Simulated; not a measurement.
# Mo10B4Si2, a composed functional: a self-consistent calculation at fixed positions

Program: an electronic-structure code (development build), plane waves with its own PAW datasets. The cell is strained, with displaced atoms. It was generated, and needn't be a real material.

## Input

Lengths are in Å, energies in eV and positions fractional. Keys for the starting density, mixing and convergence are left out.

```yaml
crystal:
  lattice:
    - [-0.017016, 6.015741, 0.008214]
    - [6.027371, -0.017016, -0.015882]
    - [3.019777, 2.991812, -5.484892]
  atoms:
    - { symbol: Mo, position: [0.788608, 0.300024, 0.735894] }
    - { symbol: Mo, position: [0.286389, 0.455183, 0.731606] }
    - { symbol: Mo, position: [0.474059, 0.962723, 0.729747] }
    - { symbol: Mo, position: [0.950619, 0.774822, 0.768507] }
    - { symbol: Mo, position: [0.710088, 0.520633, 0.266006] }
    - { symbol: Mo, position: [0.186879, 0.676502, 0.288836] }
    - { symbol: Mo, position: [0.024799, 0.16916, 0.296629] }
    - { symbol: Mo, position: [0.532591, 0.045577, 0.263205] }
    - { symbol: Mo, position: [0.009648, 0.991997, 0.999281] }
    - { symbol: Mo, position: [0.496033, 0.499979, 0.987634] }
    - { symbol: B, position: [0.840217, 0.317376, 0.014116] }
    - { symbol: B, position: [0.374747, 0.127629, 0.987116] }
    - { symbol: B, position: [0.101886, 0.607102, 0.033245] }
    - { symbol: B, position: [0.639798, 0.865038, 0.989184] }
    - { symbol: Si, position: [0.266139, 0.242765, 0.491314] }
    - { symbol: Si, position: [0.732888, 0.758315, 0.476667] }
kpoints:
  mp_grid: { grid: [4, 4, 4], shift: [0.5, 0.0, 0.0] }
magnetization:
  spin_polarized: false
scf:
  occupations: { method: fermi_dirac }
  lower_state_search: "off"
hamiltonian:
  pseudopotentials: { kind: paw }
  xc: { exchange: { rpw86: 0.19, rpbe: 0.81 }, correlation: pbe }
basis:
  ecutwfc: 420
```

## Result

- Free energy: -51608.4677 eV per cell, -3225.5292 eV per atom (its zero depends on the PAW datasets)
- Energy extrapolated to zero smearing: -51608.3135 eV per cell
- Valence electrons: 160
- k-points at the start of the run: 32
- Spin: not polarised

Electrons near each atom are the smooth valence density's integral over a sphere (radii in Å: Mo 1.40, B 1.15, Si 1.40). The spheres may overlap, only waves up to 11 Å⁻¹ are summed, and the values aren't ionic charges.

| Atom | Electrons |
|---|---|
| Mo 1 | 13.03 |
| Mo 2 | 12.92 |
| Mo 3 | 12.97 |
| Mo 4 | 13.06 |
| Mo 5 | 13.06 |
| Mo 6 | 12.86 |
| Mo 7 | 12.88 |
| Mo 8 | 13.21 |
| Mo 9 | 13.35 |
| Mo 10 | 13.27 |
| B 11 | 3.46 |
| B 12 | 3.23 |
| B 13 | 3.28 |
| B 14 | 3.23 |
| Si 15 | 4.15 |
| Si 16 | 4.14 |

Long-wave Fourier components of the smooth valence density, as its integral over the cell times exp(-iG·r), in electrons:

| h k l | d, Å | Re | Im |
|---|---|---|---|
| 0 0 1 | 5.481 | 16.3 | 0.67 |
| 0 1 1 | 5.293 | -0.47 | 0.98 |
| 1 0 0 | 5.280 | 0.85 | 2.45 |
| 0 1 0 | 5.270 | -0.88 | -1.66 |
| 1 0 1 | 5.268 | 0.14 | -0.34 |
| 1 -1 0 | 4.270 | -0.20 | -2.52 |
| 1 1 1 | 4.246 | 1.91 | -0.95 |
| 1 -1 -1 | 3.378 | 15.6 | -4.20 |
| 1 1 2 | 3.360 | 14.1 | 0.75 |
| 1 -1 1 | 3.359 | 12.7 | -3.14 |
| 1 1 0 | 3.354 | 11.1 | 3.68 |
| 0 1 2 | 3.132 | -0.80 | 1.28 |
| 1 0 -1 | 3.127 | 0.10 | 3.75 |
| 1 0 2 | 3.119 | 0.94 | 2.78 |

This state isn't known to be the ground state.
